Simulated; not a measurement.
# Mo2N2, r2SCAN: a self-consistent calculation at fixed positions

Program: an electronic-structure code (development build), plane waves with its own PAW datasets. The cell is a known structure type with other elements put in, at an estimated volume. It was generated, and needn't be a real material.

## Input

Lengths are in Å, energies in eV and positions fractional. Keys for the starting density, mixing and convergence are left out.

```yaml
crystal:
  lattice:
    - [2.194962, 2.194962, 4.389924]
    - [4.389924, 2.194962, 2.194962]
    - [2.194962, 4.389924, 2.194962]
  atoms:
    - { symbol: Mo, position: [0.0, 0.0, 0.0] }
    - { symbol: Mo, position: [0.5, 0.5, 0.5] }
    - { symbol: "N", position: [0.25, 0.25, 0.25] }
    - { symbol: "N", position: [0.75, 0.75, 0.75] }
kpoints:
  mp_grid: { grid: [7, 7, 7], shift: [0.5, 0.5, 0.5] }
magnetization:
  spin_polarized: false
scf:
  occupations: { method: methfessel_paxton, width: 0.1472 }
hamiltonian:
  pseudopotentials: { kind: paw }
  xc: r2scan
basis:
  ecutwfc: 500
```

## Result

- Free energy: -10705.0972 eV per cell, -2676.2743 eV per atom (its zero depends on the PAW datasets)
- Energy extrapolated to zero smearing: -10705.0985 eV per cell
- Valence electrons: 38
- k-points at the start of the run: 44
- Spin: not polarised

Electrons near each atom are the smooth valence density's integral over a sphere (radii in Å: Mo 1.40, N 1.02). The spheres may overlap, only waves up to 11 Å⁻¹ are summed, and the values aren't ionic charges.

| Atom | Electrons |
|---|---|
| Mo 1 | 12.88 |
| Mo 2 | 12.88 |
| N 3 | 5.05 |
| N 4 | 5.05 |

Long-wave Fourier components of the smooth valence density, as the integral over the cell of the density times exp(-iG·r), in electrons:

| h k l | d, Å | Re | Im |
|---|---|---|---|
| 0 1 1 | 2.534 | 6.82 | 0.00 |
| 1 0 1 | 2.534 | 6.82 | 0.00 |
| 1 1 0 | 2.534 | 6.82 | 0.00 |
| 2 2 2 | 2.534 | 6.82 | 0.00 |
| 1 1 2 | 2.195 | 15.0 | 0.00 |
| 2 1 1 | 2.195 | 15.0 | 0.00 |
| 1 2 1 | 2.195 | 15.0 | 0.00 |
| 0 1 -1 | 1.552 | 7.16 | 0.00 |
| 1 -1 0 | 1.552 | 7.16 | 0.00 |
| 1 0 -1 | 1.552 | 7.16 | 0.00 |
| 2 3 3 | 1.552 | 7.16 | 0.00 |
| 3 2 3 | 1.552 | 7.16 | 0.00 |
| 3 3 2 | 1.552 | 7.16 | 0.00 |
| 0 0 2 | 1.324 | 1.49 | 0.00 |

This state isn't known to be the ground state.
